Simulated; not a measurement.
# Zn4Sb8Ni8, r2SCAN: a self-consistent calculation at fixed positions

Program: an electronic-structure code (development build), plane waves with its own PAW datasets. The cell is disordered. It was generated, and needn't be a real material.

## Input

Lengths are in Å, energies in eV and positions fractional. Keys for the starting density, mixing and convergence are left out.

```yaml
crystal:
  lattice:
    - [7.677108, 1.39024, 1.672192]
    - [0.836677, 7.354574, 2.05154]
    - [-0.309008, 0.066189, 7.081854]
  atoms:
    - { symbol: Zn, position: [0.159345, 0.199052, 0.980341] }
    - { symbol: Zn, position: [0.449522, 0.966715, 0.837929] }
    - { symbol: Zn, position: [0.040524, 0.727113, 0.102528] }
    - { symbol: Zn, position: [0.899497, 0.44562, 0.185566] }
    - { symbol: Sb, position: [0.880727, 0.705139, 0.477371] }
    - { symbol: Sb, position: [0.496315, 0.716827, 0.578018] }
    - { symbol: Sb, position: [0.942712, 0.321231, 0.680894] }
    - { symbol: Sb, position: [0.821064, 0.159187, 0.071302] }
    - { symbol: Sb, position: [0.143764, 0.93157, 0.747459] }
    - { symbol: Sb, position: [0.19909, 0.568119, 0.674879] }
    - { symbol: Sb, position: [0.605007, 0.051562, 0.462247] }
    - { symbol: Sb, position: [0.221334, 0.382645, 0.323997] }
    - { symbol: Ni, position: [0.93654, 0.101171, 0.434726] }
    - { symbol: Ni, position: [0.782431, 0.977316, 0.79091] }
    - { symbol: Ni, position: [0.227966, 0.880872, 0.27654] }
    - { symbol: Ni, position: [0.600453, 0.556915, 0.004511] }
    - { symbol: Ni, position: [0.687849, 0.798055, 0.151155] }
    - { symbol: Ni, position: [0.467946, 0.149441, 0.105458] }
    - { symbol: Ni, position: [0.588911, 0.338711, 0.768152] }
    - { symbol: Ni, position: [0.530751, 0.436472, 0.38925] }
kpoints:
  mp_grid: { grid: [3, 3, 3], shift: [0.0, 0.0, 0.5] }
magnetization:
  spin_polarized: false
scf:
  occupations: { method: fermi_dirac }
  lower_state_search: "off"
hamiltonian:
  pseudopotentials: { kind: paw }
  xc: r2scan
basis:
  ecutwfc: 500
```

## Result

- Free energy: -112047.2247 eV per cell, -5602.3612 eV per atom (its zero depends on the PAW datasets)
- Energy extrapolated to zero smearing: -112046.9684 eV per cell
- Valence electrons: 312
- k-points at the start of the run: 14
- Spin: not polarised

Electrons near each atom are the smooth valence density's integral over a sphere (radii in Å: Zn 1.40, Sb 1.40, Ni 1.38). The spheres may overlap, only waves up to 11 Å⁻¹ are summed, and the values aren't ionic charges.

| Atom | Electrons |
|---|---|
| Zn 1 | 11.23 |
| Zn 2 | 11.22 |
| Zn 3 | 11.24 |
| Zn 4 | 11.25 |
| Sb 5 | 13.21 |
| Sb 6 | 13.14 |
| Sb 7 | 13.18 |
| Sb 8 | 13.10 |
| Sb 9 | 13.21 |
| Sb 10 | 13.10 |
| Sb 11 | 13.18 |
| Sb 12 | 13.06 |
| Ni 13 | 17.44 |
| Ni 14 | 17.42 |
| Ni 15 | 17.10 |
| Ni 16 | 17.20 |
| Ni 17 | 17.35 |
| Ni 18 | 17.38 |
| Ni 19 | 17.38 |
| Ni 20 | 17.31 |

Long-wave Fourier components of the smooth valence density, as its integral over the cell times exp(-iG·r), in electrons:

| h k l | d, Å | Re | Im |
|---|---|---|---|
| 1 0 0 | 7.509 | -12.4 | 29.6 |
| 0 1 0 | 7.060 | 17.5 | -9.15 |
| 0 0 1 | 6.797 | 1.56 | -11.1 |
| 1 1 0 | 6.132 | 19.7 | 5.07 |
| 0 1 1 | 5.585 | 16.2 | -0.90 |
| 1 1 1 | 5.335 | -21.5 | 10.1 |
| 1 0 1 | 5.276 | -15.6 | 6.37 |
| 1 0 -1 | 4.832 | -7.74 | 11.3 |
| 1 -1 0 | 4.518 | 7.58 | 1.11 |
| 0 1 -1 | 4.412 | 4.33 | -14.3 |
| 1 1 -1 | 4.037 | -17.7 | -30.5 |
| 1 -1 -1 | 3.939 | 18.2 | -11.9 |
| 2 1 0 | 3.818 | -6.66 | -5.04 |
| 2 0 0 | 3.755 | 19.5 | -28.3 |

This state isn't known to be the ground state.
